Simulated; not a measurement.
# LiSnMgPd, PBE: a self-consistent calculation at fixed positions

Program: an electronic-structure code (development build), plane waves with its own PAW datasets. The cell is a crystal's, with a point defect. It was generated, and needn't be a real material.

## Input

Lengths are in Å, energies in eV and positions fractional. Keys for the starting density, mixing and convergence are left out.

```yaml
crystal:
  lattice:
    - [0.009833, 3.280186, 3.268625]
    - [3.232669, 0.082032, 3.196426]
    - [3.25247, 3.227788, 0.062231]
  atoms:
    - { symbol: Li, position: [0.04109, 0.971396, 0.026862] }
    - { symbol: Sn, position: [0.792879, 0.742692, 0.786189] }
    - { symbol: Mg, position: [0.427419, 0.442097, 0.604809] }
    - { symbol: Pd, position: [0.227648, 0.228033, 0.272238] }
kpoints:
  mp_grid: { grid: [5, 5, 5], shift: [0.5, 0.5, 0.5] }
magnetization:
  spin_polarized: false
scf:
  occupations: { method: fermi_dirac }
  lower_state_search: "off"
hamiltonian:
  pseudopotentials: { kind: paw }
  xc: pbe
basis:
  ecutwfc: 420
```

## Result

- Free energy: -15126.2867 eV per cell, -3781.5717 eV per atom (its zero depends on the PAW datasets)
- Energy extrapolated to zero smearing: -15126.2645 eV per cell
- Valence electrons: 45
- k-points at the start of the run: 63
- Spin: not polarised

Electrons near each atom are the smooth valence density's integral over a sphere (radii in Å: Li 1.40, Sn 1.40, Mg 1.40, Pd 1.40). The spheres may overlap, only waves up to 11 Å⁻¹ are summed, and the values aren't ionic charges.

| Atom | Electrons |
|---|---|
| Li 1 | 2.99 |
| Sn 2 | 12.42 |
| Mg 3 | 9.37 |
| Pd 4 | 17.30 |

Long-wave Fourier components of the smooth valence density, as the integral over the cell of the density times exp(-iG·r), in electrons:

| h k l | d, Å | Re | Im |
|---|---|---|---|
| 1 1 1 | 3.774 | -11.8 | 2.93 |
| 1 0 0 | 3.759 | -0.45 | -8.12 |
| 0 0 1 | 3.677 | -3.72 | 0.41 |
| 0 1 0 | 3.647 | -3.74 | -6.12 |
| 0 1 1 | 3.237 | -11.9 | -0.56 |
| 1 0 1 | 3.211 | -10.9 | 1.78 |
| 1 1 0 | 3.199 | -13.3 | 3.75 |
| 2 1 1 | 2.315 | 19.8 | 1.23 |
| 1 1 2 | 2.290 | 20.6 | -7.48 |
| 1 0 -1 | 2.280 | 18.9 | 7.57 |
| 1 2 1 | 2.272 | 21.0 | 3.00 |
| 1 -1 0 | 2.269 | 22.1 | -1.96 |
| 0 1 -1 | 2.220 | 18.6 | 9.66 |
| 2 1 2 | 1.964 | 0.61 | -4.84 |

This state isn't known to be the ground state.
